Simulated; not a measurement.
# Au2Cs2Cl6Br, a composed functional: a self-consistent calculation at fixed positions

Program: an electronic-structure code (development build), plane waves with its own PAW datasets. The cell is a crystal's, with a point defect. It was generated, and needn't be a real material.

## Input

Lengths are in Å, energies in eV and positions fractional. Keys for the starting density, mixing and convergence are left out.

```yaml
crystal:
  lattice:
    - [0.012719, 7.779467, 0.004907]
    - [7.809124, 0.012719, -0.028514]
    - [3.931612, 3.892532, -5.678655]
  atoms:
    - { symbol: Au, position: [0.000188, 0.004199, 0.996906] }
    - { symbol: Au, position: [0.499278, 0.501882, 0.996093] }
    - { symbol: Cs, position: [0.749794, 0.245618, 0.498704] }
    - { symbol: Cs, position: [0.256187, 0.746414, 0.502594] }
    - { symbol: Cl, position: [0.295305, 0.290761, 0.412274] }
    - { symbol: Cl, position: [0.712351, 0.707735, 0.57536] }
    - { symbol: Cl, position: [0.232085, 0.222495, 0.001872] }
    - { symbol: Cl, position: [0.233538, 0.768274, 0.994544] }
    - { symbol: Cl, position: [0.772496, 0.759901, 0.003139] }
    - { symbol: Cl, position: [0.777638, 0.229402, 0.999912] }
    - { symbol: Br, position: [0.245349, 0.044729, 0.68132] }
kpoints:
  mp_grid: { grid: [3, 3, 3], shift: [0.0, 0.0, 0.5] }
magnetization:
  spin_polarized: false
scf:
  occupations: { method: gaussian, width: 0.1702 }
  lower_state_search: "off"
hamiltonian:
  pseudopotentials: { kind: paw }
  xc: { exchange: { pbe: 0.22, rpbe: 0.78 }, correlation: vwn5 }
basis:
  ecutwfc: 420
```

## Result

- Free energy: -47429.2028 eV per cell, -4311.7457 eV per atom (its zero depends on the PAW datasets)
- Energy extrapolated to zero smearing: -47429.1831 eV per cell
- Valence electrons: 105
- k-points at the start of the run: 14
- Spin: not polarised

Electrons near each atom are the smooth valence density's integral over a sphere (radii in Å: Au 1.40, Cs 1.40, Cl 1.28, Br 1.40). The spheres may overlap, only waves up to 11 Å⁻¹ are summed, and the values aren't ionic charges.

| Atom | Electrons |
|---|---|
| Au 1 | 18.11 |
| Au 2 | 17.75 |
| Cs 3 | 6.69 |
| Cs 4 | 6.70 |
| Cl 5 | 6.77 |
| Cl 6 | 6.25 |
| Cl 7 | 6.23 |
| Cl 8 | 6.33 |
| Cl 9 | 6.22 |
| Cl 10 | 6.23 |
| Br 11 | 7.36 |

Long-wave Fourier components of the smooth valence density, as its integral over the cell times exp(-iG·r), in electrons:

| h k l | d, Å | Re | Im |
|---|---|---|---|
| 0 1 1 | 6.452 | -1.33 | 4.95 |
| 1 0 0 | 6.418 | -0.04 | -5.47 |
| 1 0 1 | 6.410 | 5.92 | 2.06 |
| 0 1 0 | 6.409 | 5.19 | -1.60 |
| 0 0 1 | 5.667 | 31.3 | 5.34 |
| 1 1 1 | 5.520 | 36.9 | 0.87 |
| 1 -1 0 | 5.502 | 33.5 | -4.44 |
| 1 1 2 | 3.963 | 27.0 | 3.68 |
| 1 -1 -1 | 3.960 | 25.5 | 0.64 |
| 1 1 0 | 3.946 | 28.3 | -4.96 |
| 1 -1 1 | 3.936 | 32.5 | 2.94 |
| 0 2 1 | 3.905 | 28.5 | 3.21 |
| 2 0 1 | 3.890 | 30.0 | -2.38 |
| 0 1 2 | 3.410 | 4.76 | -1.53 |

This state isn't known to be the ground state.
